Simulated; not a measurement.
# Ti2N2Br2, PBE with spin-orbit coupling: a self-consistent calculation at fixed positions

Program: an electronic-structure code (development build), plane waves with its own PAW datasets. The cell is strained, with displaced atoms. It was generated, and needn't be a real material.

## Input

Lengths are in Å, energies in eV and positions fractional. Keys for the starting density, mixing and convergence are left out.

```yaml
crystal:
  lattice:
    - [3.873586, 0.049592, -0.030709]
    - [0.042293, 3.195256, 0.028041]
    - [-0.065155, 0.069763, 8.284097]
  atoms:
    - { symbol: Ti, position: [0.978918, 0.50423, 0.080287], spin: 1, spin_axis: [-0.00786, 0.00842, 0.99993] }
    - { symbol: Ti, position: [0.506631, 0.992046, 0.912594], spin: 1, spin_axis: [-0.00786, 0.00842, 0.99993] }
    - { symbol: "N", position: [0.028718, 0.001067, 0.928451] }
    - { symbol: "N", position: [0.498227, 0.481146, 0.058093] }
    - { symbol: Br, position: [0.999444, 0.016114, 0.322956] }
    - { symbol: Br, position: [0.497563, 0.515344, 0.65832] }
kpoints:
  mp_grid: { grid: [5, 6, 2], shift: [0.5, 0.5, 0.0] }
magnetization:
  noncollinear: true
  spin_orbit: true
scf:
  occupations: { method: methfessel_paxton, width: 0.2607 }
hamiltonian:
  pseudopotentials: { kind: paw_fr }
  xc: pbe
basis:
  ecutwfc: 420
```

## Result

- Free energy: -11342.0190 eV per cell, -1890.3365 eV per atom (its zero depends on the PAW datasets)
- Energy extrapolated to zero smearing: -11342.0197 eV per cell
- Valence electrons: 48
- k-points at the start of the run: 60
- Spin: spinor wavefunctions, with every site's spin moment under 0.01 μB

Electrons near each atom are the smooth valence density's integral over a sphere (radii in Å: Ti 1.40, N 1.02, Br 1.40). The spheres may overlap, only waves up to 11 Å⁻¹ are summed, and the values aren't ionic charges.

| Atom | Electrons |
|---|---|
| Ti 1 | 11.80 |
| Ti 2 | 11.85 |
| N 3 | 5.04 |
| N 4 | 5.07 |
| Br 5 | 6.13 |
| Br 6 | 6.09 |

Long-wave Fourier components of the smooth valence density, as the integral over the cell of the density times exp(-iG·r), in electrons:

| h k l | d, Å | Re | Im |
|---|---|---|---|
| 0 0 1 | 8.282 | 21.6 | 0.45 |
| 0 0 2 | 4.141 | 9.90 | 0.31 |
| 1 0 0 | 3.872 | -0.13 | 0.68 |
| 1 0 -1 | 3.530 | -0.38 | 12.0 |
| 1 0 1 | 3.486 | 1.01 | -10.6 |
| 0 1 0 | 3.194 | 0.01 | 0.11 |
| 0 1 1 | 2.998 | -0.71 | 5.03 |
| 0 1 -1 | 2.963 | 0.75 | -4.94 |
| 1 0 -2 | 2.851 | -1.40 | 3.18 |
| 1 0 2 | 2.806 | 0.49 | -2.72 |
| 0 0 3 | 2.761 | 6.98 | 1.14 |
| 0 1 2 | 2.551 | -1.28 | 18.6 |
| 0 1 -2 | 2.508 | -1.16 | -18.1 |
| 1 1 0 | 2.496 | -2.82 | -1.24 |

This state isn't known to be the ground state.
